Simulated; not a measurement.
# LuSn3, LDA with spin-orbit coupling: a self-consistent calculation at fixed positions

Program: an electronic-structure code (development build), plane waves with its own PAW datasets. The cell is a known structure type with other elements put in, at an estimated volume, with no exact symmetry. It was generated, and needn't be a real material.

## Input

Lengths are in Å, energies in eV and positions fractional. Keys for the starting density, mixing and convergence are left out.

```yaml
crystal:
  lattice:
    - [4.6043899, -0.0075207, 0.01088546]
    - [-0.0075207, 4.60574536, -0.00107183]
    - [0.01088546, -0.00107183, 4.6218148]
  atoms:
    - { symbol: Lu, position: [0.993416, 0.998415, 0.047522] }
    - { symbol: Sn, position: [0.026619, 0.493425, 0.488994] }
    - { symbol: Sn, position: [0.526822, 0.008498, 0.506092] }
    - { symbol: Sn, position: [0.478449, 0.529104, 0.03531] }
kpoints:
  mp_grid: { grid: [4, 4, 4], shift: [0.0, 0.5, 0.0] }
magnetization:
  noncollinear: true
  spin_orbit: true
scf:
  occupations: { method: fermi_dirac }
hamiltonian:
  pseudopotentials: { kind: paw_fr }
  xc: lda
basis:
  ecutwfc: 420
```

## Result

- Free energy: -32155.4043 eV per cell, -8038.8511 eV per atom (its zero depends on the PAW datasets)
- Energy extrapolated to zero smearing: -32155.3656 eV per cell
- Valence electrons: 67
- k-points at the start of the run: 32
- Spin: spinor wavefunctions, with every site's spin moment under 0.01 μB

Electrons near each atom are the smooth valence density's integral over a sphere (radii in Å: Lu 1.40, Sn 1.40). The spheres may overlap, only waves up to 11 Å⁻¹ are summed, and the values aren't ionic charges.

| Atom | Electrons |
|---|---|
| Lu 1 | 22.90 |
| Sn 2 | 12.32 |
| Sn 3 | 12.32 |
| Sn 4 | 12.32 |

Long-wave Fourier components of the smooth valence density, as the integral over the cell of the density times exp(-iG·r), in electrons:

| h k l | d, Å | Re | Im |
|---|---|---|---|
| 0 0 1 | 4.622 | 8.81 | -8.86 |
| 0 1 0 | 4.606 | 10.1 | 1.16 |
| 1 0 0 | 4.604 | 10.0 | -0.57 |
| 1 0 1 | 3.270 | 8.47 | -4.79 |
| 0 1 -1 | 3.263 | 8.31 | 5.05 |
| 0 1 1 | 3.262 | 9.10 | 0.07 |
| 1 -1 0 | 3.262 | 8.96 | 6.11 |
| 1 0 -1 | 3.254 | 8.82 | 3.88 |
| 1 1 0 | 3.251 | 9.40 | 3.54 |
| 1 -1 1 | 2.669 | 37.1 | -5.65 |
| 1 1 1 | 2.663 | 36.8 | -8.13 |
| 1 -1 -1 | 2.660 | 35.5 | 6.34 |
| 1 1 -1 | 2.655 | 36.3 | 3.99 |
| 0 0 2 | 2.311 | 29.8 | -10.3 |

This state isn't known to be the ground state.
